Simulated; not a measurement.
# La2Si4Al2, PBE: a self-consistent calculation at fixed positions

Program: an electronic-structure code (development build), plane waves with its own PAW datasets. The cell is a slab in vacuum. It was generated, and needn't be a real material.

## Input

Lengths are in Å, energies in eV and positions fractional. Keys for the starting density, mixing and convergence are left out.

```yaml
crystal:
  lattice:
    - [11.38256, 0.0, 0.0]
    - [0.01575, -4.151944, 0.0]
    - [0.0, 0.0, 14.855392]
  atoms:
    - { symbol: La, position: [0.216885, 0.452566, 0.182156] }
    - { symbol: La, position: [0.81131, 0.419483, 0.204225] }
    - { symbol: Si, position: [0.009824, 0.41202, 0.028386] }
    - { symbol: Si, position: [0.00455, 0.841968, 0.117659] }
    - { symbol: Si, position: [0.372523, 0.441296, 0.032964] }
    - { symbol: Si, position: [0.641629, 0.877959, 0.139378] }
    - { symbol: Al, position: [0.585636, 0.428295, 0.054071] }
    - { symbol: Al, position: [0.410585, 0.912595, 0.118548] }
kpoints:
  mp_grid: { grid: [2, 4, 1], shift: [0.0, 0.0, 0.0] }
magnetization:
  spin_polarized: false
scf:
  occupations: { method: fermi_dirac }
  lower_state_search: "off"
hamiltonian:
  pseudopotentials: { kind: paw }
  xc: pbe
basis:
  ecutwfc: 420
```

## Result

- Free energy: -16114.5738 eV per cell, -2014.3217 eV per atom (its zero depends on the PAW datasets)
- Energy extrapolated to zero smearing: -16114.4715 eV per cell
- Valence electrons: 44
- k-points at the start of the run: 6
- Spin: not polarised

Electrons near each atom are the smooth valence density's integral over a sphere (radii in Å: La 1.40, Si 1.40, Al 1.40). The spheres may overlap, only waves up to 11 Å⁻¹ are summed, and the values aren't ionic charges.

| Atom | Electrons |
|---|---|
| La 1 | 8.23 |
| La 2 | 8.19 |
| Si 3 | 3.08 |
| Si 4 | 3.26 |
| Si 5 | 3.31 |
| Si 6 | 3.33 |
| Al 7 | 2.05 |
| Al 8 | 2.13 |

Long-wave Fourier components of the smooth valence density, as its integral over the cell times exp(-iG·r), in electrons:

| h k l | d, Å | Re | Im |
|---|---|---|---|
| 0 0 1 | 14.855 | 25.0 | -29.2 |
| 1 0 0 | 11.383 | 3.73 | -0.76 |
| 1 0 1 | 9.035 | 1.54 | -5.95 |
| 1 0 -1 | 9.035 | -0.45 | 1.62 |
| 0 0 2 | 7.428 | -5.72 | -24.8 |
| 1 0 2 | 6.220 | -4.68 | -4.56 |
| 1 0 -2 | 6.220 | -2.66 | -1.56 |
| 2 0 0 | 5.691 | -6.01 | 1.96 |
| 2 0 1 | 5.315 | 2.07 | 9.26 |
| 2 0 -1 | 5.315 | -0.21 | -8.06 |
| 0 0 3 | 4.952 | -12.7 | -2.05 |
| 1 0 3 | 4.541 | -5.05 | 2.08 |
| 1 0 -3 | 4.541 | -0.23 | -3.44 |
| 2 0 2 | 4.518 | 10.3 | 3.22 |

This state isn't known to be the ground state.
